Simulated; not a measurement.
# Ir4Ge8Tb4, PBE: a self-consistent calculation at fixed positions

Program: an electronic-structure code (development build), plane waves with its own PAW datasets. The cell is strained, with displaced atoms. It was generated, and needn't be a real material.

## Input

Lengths are in Å, energies in eV and positions fractional. Keys for the starting density, mixing and convergence are left out.

```yaml
crystal:
  lattice:
    - [0.016495, -0.028023, 8.692782]
    - [4.231059, -0.00457, 0.007973]
    - [2.098729, 7.877862, -4.367754]
  atoms:
    - { symbol: Ir, position: [0.384536, 0.345173, 0.280385] }
    - { symbol: Ir, position: [0.117047, 0.638384, 0.706005] }
    - { symbol: Ir, position: [0.599811, 0.660992, 0.706962] }
    - { symbol: Ir, position: [0.918202, 0.350363, 0.295228] }
    - { symbol: Ge, position: [0.626984, 0.245884, 0.580102] }
    - { symbol: Ge, position: [0.044527, 0.77152, 0.411981] }
    - { symbol: Ge, position: [0.361139, 0.775882, 0.394294] }
    - { symbol: Ge, position: [0.946656, 0.218788, 0.59968] }
    - { symbol: Ge, position: [0.568928, 0.430686, 0.144971] }
    - { symbol: Ge, position: [0.424675, 0.576413, 0.869218] }
    - { symbol: Tb, position: [0.266003, 0.028707, 0.007594] }
    - { symbol: Tb, position: [0.763292, 0.958973, 0.021602] }
    - { symbol: Ge, position: [0.086407, 0.436118, 0.153658] }
    - { symbol: Ge, position: [0.918543, 0.5572, 0.840186] }
    - { symbol: Tb, position: [0.724477, 0.781168, 0.429079] }
    - { symbol: Tb, position: [0.287055, 0.166778, 0.586704] }
kpoints:
  mp_grid: { grid: [3, 5, 3], shift: [0.5, 0.5, 0.0] }
magnetization:
  spin_polarized: false
scf:
  occupations: { method: fermi_dirac }
  lower_state_search: "off"
hamiltonian:
  pseudopotentials: { kind: paw }
  xc: pbe
basis:
  ecutwfc: 420
```

## Result

- Free energy: -121865.4217 eV per cell, -7616.5889 eV per atom (its zero depends on the PAW datasets)
- Energy extrapolated to zero smearing: -121863.8260 eV per cell
- Valence electrons: 256
- k-points at the start of the run: 23
- Spin: not polarised

Electrons near each atom are the smooth valence density's integral over a sphere (radii in Å: Ir 1.40, Ge 1.40, Tb 1.40). The spheres may overlap, only waves up to 11 Å⁻¹ are summed, and the values aren't ionic charges.

| Atom | Electrons |
|---|---|
| Ir 1 | 16.45 |
| Ir 2 | 16.38 |
| Ir 3 | 16.24 |
| Ir 4 | 16.36 |
| Ge 5 | 13.41 |
| Ge 6 | 13.62 |
| Ge 7 | 13.39 |
| Ge 8 | 13.35 |
| Ge 9 | 13.43 |
| Ge 10 | 13.54 |
| Tb 11 | 16.94 |
| Tb 12 | 16.84 |
| Ge 13 | 13.47 |
| Ge 14 | 13.11 |
| Tb 15 | 17.12 |
| Tb 16 | 17.05 |

Long-wave Fourier components of the smooth valence density, as its integral over the cell times exp(-iG·r), in electrons:

| h k l | d, Å | Re | Im |
|---|---|---|---|
| 0 0 1 | 7.866 | -23.9 | -3.35 |
| 1 0 -1 | 7.629 | -3.32 | -1.78 |
| 1 0 0 | 7.588 | 0.22 | -4.51 |
| 1 0 -2 | 4.503 | -3.96 | 3.73 |
| 1 0 1 | 4.478 | -5.82 | -3.14 |
| 2 0 -1 | 4.346 | -24.7 | 6.28 |
| 0 1 0 | 4.088 | -27.3 | 2.42 |
| 0 1 1 | 4.084 | -19.9 | -1.17 |
| 0 0 2 | 3.933 | 4.22 | -7.42 |
| 2 0 -2 | 3.815 | 3.82 | -2.99 |
| 1 1 0 | 3.810 | -11.4 | -3.17 |
| 1 -1 -1 | 3.799 | 1.66 | 7.78 |
| 2 0 0 | 3.794 | 0.45 | 6.67 |
| 1 1 -1 | 3.435 | -8.22 | 1.33 |

This state isn't known to be the ground state.
